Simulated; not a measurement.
# PbNCa3, PBE: a self-consistent calculation at fixed positions

Program: an electronic-structure code (development build), plane waves with its own PAW datasets. The cell matches entry 1527233 of the Crystallography Open Database, at 1.009 times its volume per atom.

## Input

Lengths are in Å, energies in eV and positions fractional. Keys for the starting density, mixing and convergence are left out.

```yaml
crystal:
  lattice:
    - [4.969725, 0.0, 0.0]
    - [0.0, 4.969725, 0.0]
    - [0.0, 0.0, 4.969725]
  atoms:
    - { symbol: Pb, position: [0.5, 0.5, 0.5] }
    - { symbol: "N", position: [0.0, 0.0, 0.0] }
    - { symbol: Ca, position: [0.0, 0.5, 0.5] }
    - { symbol: Ca, position: [0.5, 0.0, 0.5] }
    - { symbol: Ca, position: [0.5, 0.5, 0.0] }
kpoints:
  mp_grid: { grid: [4, 4, 4], shift: [0.5, 0.5, 0.5] }
magnetization:
  spin_polarized: false
scf:
  occupations: { method: fermi_dirac }
  lower_state_search: "off"
hamiltonian:
  pseudopotentials: { kind: paw }
  xc: pbe
basis:
  ecutwfc: 420
```

## Result

- Free energy: -17731.8481 eV per cell, -3546.3696 eV per atom (its zero depends on the PAW datasets)
- Energy extrapolated to zero smearing: -17731.7870 eV per cell
- Valence electrons: 49
- k-points at the start of the run: 4
- Spin: not polarised

Electrons near each atom are the smooth valence density's integral over a sphere (radii in Å: Pb 1.40, N 1.02, Ca 1.40). The spheres may overlap, only waves up to 11 Å⁻¹ are summed, and the values aren't ionic charges.

| Atom | Electrons |
|---|---|
| Pb 1 | 13.02 |
| N 2 | 4.25 |
| Ca 3 | 8.84 |
| Ca 4 | 8.84 |
| Ca 5 | 8.84 |

Long-wave Fourier components of the smooth valence density, as its integral over the cell times exp(-iG·r), in electrons:

| h k l | d, Å | Re | Im |
|---|---|---|---|
| 0 0 1 | 4.970 | -14.2 | 0.00 |
| 0 1 0 | 4.970 | -14.2 | 0.00 |
| 1 0 0 | 4.970 | -14.2 | 0.00 |
| 0 1 1 | 3.514 | 6.45 | 0.00 |
| 0 1 -1 | 3.514 | 6.45 | 0.00 |
| 1 0 1 | 3.514 | 6.45 | 0.00 |
| 1 0 -1 | 3.514 | 6.45 | 0.00 |
| 1 1 0 | 3.514 | 6.45 | 0.00 |
| 1 -1 0 | 3.514 | 6.45 | 0.00 |
| 1 1 1 | 2.869 | 12.4 | 0.00 |
| 1 1 -1 | 2.869 | 12.4 | 0.00 |
| 1 -1 1 | 2.869 | 12.4 | 0.00 |
| 1 -1 -1 | 2.869 | 12.4 | 0.00 |
| 0 0 2 | 2.485 | 22.7 | 0.00 |

This state isn't known to be the ground state.
